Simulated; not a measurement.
# Er4As4Te4, PBE: a self-consistent calculation at fixed positions

Program: an electronic-structure code (development build), plane waves with its own PAW datasets. The cell matches entry 4321154 of the Crystallography Open Database, at 1.021 times its volume per atom.

## Input

Lengths are in Å, energies in eV and positions fractional. Keys for the starting density, mixing and convergence are left out.

```yaml
crystal:
  lattice:
    - [7.498786, 0.0, 0.0]
    - [0.0, 4.035236, 0.0]
    - [0.0, 0.0, 9.821981]
  atoms:
    - { symbol: Er, position: [0.23099, 0.25, 0.34094] }
    - { symbol: Er, position: [0.26901, 0.75, 0.84094] }
    - { symbol: Er, position: [0.73099, 0.25, 0.15906] }
    - { symbol: Er, position: [0.76901, 0.75, 0.65906] }
    - { symbol: As, position: [0.09734, 0.25, 0.03964] }
    - { symbol: As, position: [0.40266, 0.75, 0.53964] }
    - { symbol: As, position: [0.59734, 0.25, 0.46036] }
    - { symbol: As, position: [0.90266, 0.75, 0.96036] }
    - { symbol: Te, position: [0.08404, 0.25, 0.64834] }
    - { symbol: Te, position: [0.41596, 0.75, 0.14834] }
    - { symbol: Te, position: [0.58404, 0.25, 0.85166] }
    - { symbol: Te, position: [0.91596, 0.75, 0.35166] }
kpoints:
  mp_grid: { grid: [3, 5, 2], shift: [0.0, 0.5, 0.5] }
magnetization:
  spin_polarized: false
scf:
  occupations: { method: fermi_dirac }
  lower_state_search: "off"
hamiltonian:
  pseudopotentials: { kind: paw }
  xc: pbe
basis:
  ecutwfc: 420
```

## Result

- Free energy: -95701.0037 eV per cell, -7975.0836 eV per atom (its zero depends on the PAW datasets)
- Energy extrapolated to zero smearing: -95699.8833 eV per cell
- Valence electrons: 212
- k-points at the start of the run: 6
- Spin: not polarised

Electrons near each atom are the smooth valence density's integral over a sphere (radii in Å: Er 1.40, As 1.40, Te 1.40). The spheres may overlap, only waves up to 11 Å⁻¹ are summed, and the values aren't ionic charges.

| Atom | Electrons |
|---|---|
| Er 1 | 19.99 |
| Er 2 | 19.99 |
| Er 3 | 19.99 |
| Er 4 | 19.99 |
| As 5 | 13.99 |
| As 6 | 13.99 |
| As 7 | 13.99 |
| As 8 | 13.99 |
| Te 9 | 14.19 |
| Te 10 | 14.19 |
| Te 11 | 14.19 |
| Te 12 | 14.19 |

Long-wave Fourier components of the smooth valence density, as its integral over the cell times exp(-iG·r), in electrons:

| h k l | d, Å | Re | Im |
|---|---|---|---|
| 1 0 1 | 5.960 | 9.07 | 0.00 |
| 1 0 -1 | 5.960 | 9.07 | 0.00 |
| 0 0 2 | 4.911 | -0.81 | 0.00 |
| 1 0 2 | 4.108 | 26.3 | 0.00 |
| 1 0 -2 | 4.108 | -26.3 | 0.00 |
| 2 0 0 | 3.749 | -26.4 | 0.00 |
| 0 1 1 | 3.732 | -30.7 | 0.00 |
| 0 1 -1 | 3.732 | 30.7 | 0.00 |
| 2 0 1 | 3.503 | 7.00 | 0.00 |
| 2 0 -1 | 3.503 | -7.00 | 0.00 |
| 1 1 1 | 3.341 | 21.6 | 0.00 |
| 1 1 -1 | 3.341 | 21.6 | 0.00 |
| 1 -1 1 | 3.341 | -21.6 | 0.00 |
| 1 -1 -1 | 3.341 | -21.6 | 0.00 |

This state isn't known to be the ground state.
